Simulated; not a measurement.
# Ta2Te6Li2, PBE: a self-consistent calculation at fixed positions

Program: an electronic-structure code (development build), plane waves with its own PAW datasets. The cell is a known structure type with other elements put in, at an estimated volume. It was generated, and needn't be a real material.

## Input

Lengths are in Å, energies in eV and positions fractional. Keys for the starting density, mixing and convergence are left out.

```yaml
crystal:
  lattice:
    - [6.891448, 0.0, 0.0]
    - [-3.445724, 5.96817, 0.0]
    - [-3.445724, 1.98939, 6.143134]
  atoms:
    - { symbol: Ta, position: [0.0013, 0.9987, 0.0039] }
    - { symbol: Ta, position: [0.5013, 0.4987, 0.5039] }
    - { symbol: Te, position: [0.1203, 0.2742, 0.2103] }
    - { symbol: Te, position: [0.7258, 0.6358, 0.2103] }
    - { symbol: Te, position: [0.3642, 0.8797, 0.2103] }
    - { symbol: Te, position: [0.2258, 0.3797, 0.7103] }
    - { symbol: Te, position: [0.8642, 0.7742, 0.7103] }
    - { symbol: Te, position: [0.6203, 0.1358, 0.7103] }
    - { symbol: Li, position: [0.282, 0.718, 0.846] }
    - { symbol: Li, position: [0.782, 0.218, 0.346] }
kpoints:
  mp_grid: { grid: [3, 3, 3], shift: [0.0, 0.0, 0.0] }
magnetization:
  spin_polarized: false
scf:
  occupations: { method: methfessel_paxton, width: 0.0156 }
  lower_state_search: "off"
hamiltonian:
  pseudopotentials: { kind: paw }
  xc: pbe
basis:
  ecutwfc: 420
```

## Result

- Free energy: -62155.6633 eV per cell, -6215.5663 eV per atom (its zero depends on the PAW datasets)
- Energy extrapolated to zero smearing: -62155.6633 eV per cell
- Valence electrons: 128
- k-points at the start of the run: 6
- Spin: not polarised

Electrons near each atom are the smooth valence density's integral over a sphere (radii in Å: Ta 1.40, Te 1.40, Li 1.40). The spheres may overlap, only waves up to 11 Å⁻¹ are summed, and the values aren't ionic charges.

| Atom | Electrons |
|---|---|
| Ta 1 | 11.40 |
| Ta 2 | 11.40 |
| Te 3 | 14.30 |
| Te 4 | 14.30 |
| Te 5 | 14.30 |
| Te 6 | 14.30 |
| Te 7 | 14.30 |
| Te 8 | 14.30 |
| Li 9 | 2.67 |
| Li 10 | 2.67 |

Long-wave Fourier components of the smooth valence density, as its integral over the cell times exp(-iG·r), in electrons:

| h k l | d, Å | Re | Im |
|---|---|---|---|
| 0 1 1 | 5.009 | 26.1 | 6.30 |
| 1 0 -1 | 5.009 | 26.1 | -6.30 |
| 1 -1 0 | 5.009 | 26.1 | 6.30 |
| 1 0 1 | 3.647 | 8.69 | -4.21 |
| 1 -1 -2 | 3.647 | 8.69 | 4.21 |
| 0 1 -1 | 3.647 | 8.69 | 4.21 |
| 1 1 0 | 3.446 | -10.3 | 0.00 |
| 1 -2 -1 | 3.446 | -10.3 | 0.00 |
| 2 -1 -1 | 3.446 | -10.3 | 0.00 |
| 0 0 2 | 3.072 | -38.6 | -24.9 |
| 1 1 1 | 3.005 | -43.3 | -11.1 |
| 1 1 -1 | 3.005 | 43.3 | -11.1 |
| 1 -2 0 | 3.005 | -43.3 | -11.1 |
| 1 -2 -2 | 3.005 | 43.3 | -11.1 |

This state isn't known to be the ground state.
